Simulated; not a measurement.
# Nb2Tl4S8, r2SCAN: a self-consistent calculation at fixed positions

Program: an electronic-structure code (development build), plane waves with its own PAW datasets. The cell is a known structure type with other elements put in, then strained and with its atoms displaced. It was generated, and needn't be a real material.

## Input

Lengths are in Å, energies in eV and positions fractional. Keys for the starting density, mixing and convergence are left out.

```yaml
crystal:
  lattice:
    - [-0.017271, 5.685658, 5.506681]
    - [5.495616, 0.004041, 5.485369]
    - [5.476762, 5.645492, 0.022894]
  atoms:
    - { symbol: Nb, position: [0.993392, 0.023818, 0.994246] }
    - { symbol: Nb, position: [0.243308, 0.232088, 0.262558] }
    - { symbol: Tl, position: [0.64363, 0.597038, 0.653719] }
    - { symbol: Tl, position: [0.118987, 0.622847, 0.658615] }
    - { symbol: Tl, position: [0.623056, 0.617408, 0.140768] }
    - { symbol: Tl, position: [0.627692, 0.111039, 0.633648] }
    - { symbol: S, position: [0.390136, 0.380255, 0.38984] }
    - { symbol: S, position: [0.378886, 0.893886, 0.860381] }
    - { symbol: S, position: [0.379372, 0.405635, 0.836758] }
    - { symbol: S, position: [0.856058, 0.399884, 0.88354] }
    - { symbol: S, position: [0.84938, 0.384632, 0.395523] }
    - { symbol: S, position: [0.874574, 0.853578, 0.89422] }
    - { symbol: S, position: [0.349277, 0.865628, 0.374343] }
    - { symbol: S, position: [0.847773, 0.870575, 0.413252] }
kpoints:
  mp_grid: { grid: [3, 3, 3], shift: [0.5, 0.5, 0.5] }
magnetization:
  spin_polarized: false
scf:
  occupations: { method: fermi_dirac }
  lower_state_search: "off"
hamiltonian:
  pseudopotentials: { kind: paw }
  xc: r2scan
basis:
  ecutwfc: 500
```

## Result

- Free energy: -62210.9660 eV per cell, -4443.6404 eV per atom (its zero depends on the PAW datasets)
- Energy extrapolated to zero smearing: -62210.8594 eV per cell
- Valence electrons: 126
- k-points at the start of the run: 14
- Spin: not polarised

Electrons near each atom are the smooth valence density's integral over a sphere (radii in Å: Nb 1.40, Tl 1.40, S 1.32). The spheres may overlap, only waves up to 11 Å⁻¹ are summed, and the values aren't ionic charges.

| Atom | Electrons |
|---|---|
| Nb 1 | 11.06 |
| Nb 2 | 11.00 |
| Tl 3 | 11.38 |
| Tl 4 | 11.37 |
| Tl 5 | 11.35 |
| Tl 6 | 11.33 |
| S 7 | 5.29 |
| S 8 | 5.33 |
| S 9 | 5.36 |
| S 10 | 5.47 |
| S 11 | 5.34 |
| S 12 | 5.35 |
| S 13 | 5.39 |
| S 14 | 5.31 |

Long-wave Fourier components of the smooth valence density, as its integral over the cell times exp(-iG·r), in electrons:

| h k l | d, Å | Re | Im |
|---|---|---|---|
| 1 0 0 | 6.434 | -4.57 | 7.79 |
| 1 1 1 | 6.407 | -8.21 | -7.23 |
| 0 1 0 | 6.401 | -6.44 | 3.90 |
| 0 0 1 | 6.373 | -4.81 | 9.63 |
| 1 0 1 | 5.663 | 0.40 | 1.40 |
| 0 1 1 | 5.495 | -1.85 | -1.16 |
| 1 1 0 | 5.484 | 0.75 | -2.75 |
| 1 -1 0 | 3.957 | 16.6 | -3.30 |
| 2 1 1 | 3.955 | 17.0 | 6.51 |
| 1 1 2 | 3.931 | 17.0 | 1.51 |
| 0 1 -1 | 3.924 | 16.2 | 3.93 |
| 1 2 1 | 3.882 | 16.6 | -4.12 |
| 1 0 -1 | 3.881 | 17.4 | -0.63 |
| 2 0 1 | 3.409 | 20.9 | 16.3 |

This state isn't known to be the ground state.
